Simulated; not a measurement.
# Tb2Cu2Sb4, r2SCAN: a self-consistent calculation at fixed positions

Program: an electronic-structure code (development build), plane waves with its own PAW datasets. The cell is strained, with displaced atoms. It was generated, and needn't be a real material.

## Input

Lengths are in Å, energies in eV and positions fractional. Keys for the starting density, mixing and convergence are left out.

```yaml
crystal:
  lattice:
    - [4.363088, -0.034988, 0.001127]
    - [-0.034988, 4.058012, 0.057321]
    - [0.002618, 0.133164, 10.118363]
  atoms:
    - { symbol: Tb, position: [0.25937, 0.260731, 0.752507], spin: 6.0 }
    - { symbol: Tb, position: [0.761029, 0.764619, 0.252632], spin: 6.0 }
    - { symbol: Cu, position: [0.736403, 0.246427, 0.004288], spin: 1.0 }
    - { symbol: Cu, position: [0.237685, 0.758124, 0.014303], spin: 1.0 }
    - { symbol: Sb, position: [0.766274, 0.250219, 0.5013] }
    - { symbol: Sb, position: [0.258469, 0.72378, 0.507101] }
    - { symbol: Sb, position: [0.235248, 0.248081, 0.161131] }
    - { symbol: Sb, position: [0.735776, 0.717337, 0.840449] }
kpoints:
  mp_grid: { grid: [4, 5, 2], shift: [0.5, 0.5, 0.5] }
magnetization:
  spin_polarized: true
scf:
  occupations: { method: methfessel_paxton, width: 0.0725 }
hamiltonian:
  pseudopotentials: { kind: paw }
  xc: r2scan
basis:
  ecutwfc: 500
```

## Result

- Free energy: -59177.8912 eV per cell, -7397.2364 eV per atom (its zero depends on the PAW datasets)
- Energy extrapolated to zero smearing: -59177.8912 eV per cell
- Valence electrons: 136
- k-points at the start of the run: 20
- Spin: collinear
- Total spin moment of the cell: about 11.9 μB

Electrons near each atom are the smooth valence density's integral over a sphere (radii in Å: Tb 1.40, Cu 1.40, Sb 1.40). The spheres may overlap, only waves up to 11 Å⁻¹ are summed, and the values aren't ionic charges. The spin moments are the program's own, from other spheres that don't overlap.

| Atom | Electrons | Spin moment, μB |
|---|---|---|
| Tb 1 | 16.73 | 5.95 |
| Tb 2 | 16.73 | 5.96 |
| Cu 3 | 18.60 | -0.02 |
| Cu 4 | 18.62 | -0.02 |
| Sb 5 | 13.20 | -0.03 |
| Sb 6 | 13.21 | -0.03 |
| Sb 7 | 13.41 | -0.03 |
| Sb 8 | 13.33 | -0.03 |

Long-wave Fourier components of the smooth valence density, as its integral over the cell times exp(-iG·r), in electrons:

| h k l | d, Å | Re | Im |
|---|---|---|---|
| 0 0 1 | 10.116 | 23.7 | -1.48 |
| 0 0 2 | 5.058 | 16.9 | -4.17 |
| 1 0 0 | 4.363 | 0.61 | -0.06 |
| 0 1 0 | 4.056 | -2.38 | -0.42 |
| 1 0 1 | 4.007 | 7.92 | -3.84 |
| 1 0 -1 | 4.005 | -9.28 | 3.32 |
| 0 1 1 | 3.801 | 11.4 | -4.65 |
| 0 1 -1 | 3.730 | -7.81 | 3.84 |
| 0 0 3 | 3.372 | -8.57 | -3.53 |
| 1 0 2 | 3.305 | -19.8 | -1.31 |
| 1 0 -2 | 3.302 | 20.1 | 2.11 |
| 0 1 2 | 3.207 | -14.2 | -1.97 |
| 0 1 -2 | 3.123 | 13.9 | 1.70 |
| 1 -1 0 | 2.996 | -5.99 | 0.08 |

This state isn't known to be the ground state. An open f shell has many self-consistent states, and a run often ends in a higher one.
